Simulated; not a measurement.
# Rb6MgP4, PBE: a self-consistent calculation at fixed positions

Program: an electronic-structure code (development build), plane waves with its own PAW datasets. The cell is a known structure type with other elements put in, then strained and with its atoms displaced. It was generated, and needn't be a real material.

## Input

Lengths are in Å, energies in eV and positions fractional. Keys for the starting density, mixing and convergence are left out.

```yaml
crystal:
  lattice:
    - [4.669585, 7.981732, 0.041164]
    - [-4.371765, 7.809785, -0.054528]
    - [0.048939, -0.003946, 4.607462]
  atoms:
    - { symbol: Rb, position: [0.538069, 0.918774, 0.02736] }
    - { symbol: Rb, position: [0.936224, 0.533384, 0.027998] }
    - { symbol: Rb, position: [0.556312, 0.505962, 0.974212] }
    - { symbol: Rb, position: [0.206682, 0.592173, 0.457737] }
    - { symbol: Rb, position: [0.612489, 0.187503, 0.520111] }
    - { symbol: Rb, position: [0.213182, 0.198451, 0.547663] }
    - { symbol: Mg, position: [0.974184, 0.00306, 0.960768] }
    - { symbol: P, position: [0.831724, 0.357566, 0.504014] }
    - { symbol: P, position: [0.374995, 0.812595, 0.518036] }
    - { symbol: P, position: [0.822498, 0.830886, 0.55216] }
    - { symbol: P, position: [0.320968, 0.372887, 0.999196] }
kpoints:
  mp_grid: { grid: [3, 3, 4], shift: [0.0, 0.5, 0.5] }
magnetization:
  spin_polarized: false
scf:
  occupations: { method: fermi_dirac }
  lower_state_search: "off"
hamiltonian:
  pseudopotentials: { kind: paw }
  xc: pbe
basis:
  ecutwfc: 420
```

## Result

- Free energy: -24545.5807 eV per cell, -2231.4164 eV per atom (its zero depends on the PAW datasets)
- Energy extrapolated to zero smearing: -24545.3398 eV per cell
- Valence electrons: 84
- k-points at the start of the run: 18
- Spin: not polarised

Electrons near each atom are the smooth valence density's integral over a sphere (radii in Å: Rb 1.40, Mg 1.40, P 1.39). The spheres may overlap, only waves up to 11 Å⁻¹ are summed, and the values aren't ionic charges.

| Atom | Electrons |
|---|---|
| Rb 1 | 7.53 |
| Rb 2 | 7.54 |
| Rb 3 | 7.55 |
| Rb 4 | 7.60 |
| Rb 5 | 7.58 |
| Rb 6 | 7.55 |
| Mg 7 | 8.54 |
| P 8 | 4.17 |
| P 9 | 4.16 |
| P 10 | 4.21 |
| P 11 | 4.43 |

Long-wave Fourier components of the smooth valence density, as its integral over the cell times exp(-iG·r), in electrons:

| h k l | d, Å | Re | Im |
|---|---|---|---|
| 1 0 0 | 7.972 | -1.60 | -0.29 |
| 1 1 0 | 7.891 | -1.40 | 5.15 |
| 0 1 0 | 7.716 | -2.51 | -3.43 |
| 2 1 0 | 4.623 | 1.15 | 4.38 |
| 0 0 1 | 4.607 | 1.62 | 3.45 |
| 1 -1 0 | 4.518 | 0.55 | 2.97 |
| 1 2 0 | 4.473 | 0.86 | -1.11 |
| 1 0 1 | 4.019 | 0.65 | 8.39 |
| 0 1 -1 | 3.989 | -3.18 | 2.40 |
| 2 0 0 | 3.986 | 6.41 | -0.31 |
| 1 1 -1 | 3.982 | 0.63 | -7.73 |
| 1 1 1 | 3.974 | 2.19 | -2.51 |
| 1 0 -1 | 3.959 | 2.61 | 6.81 |
| 2 2 0 | 3.946 | 7.30 | 5.80 |

This state isn't known to be the ground state.
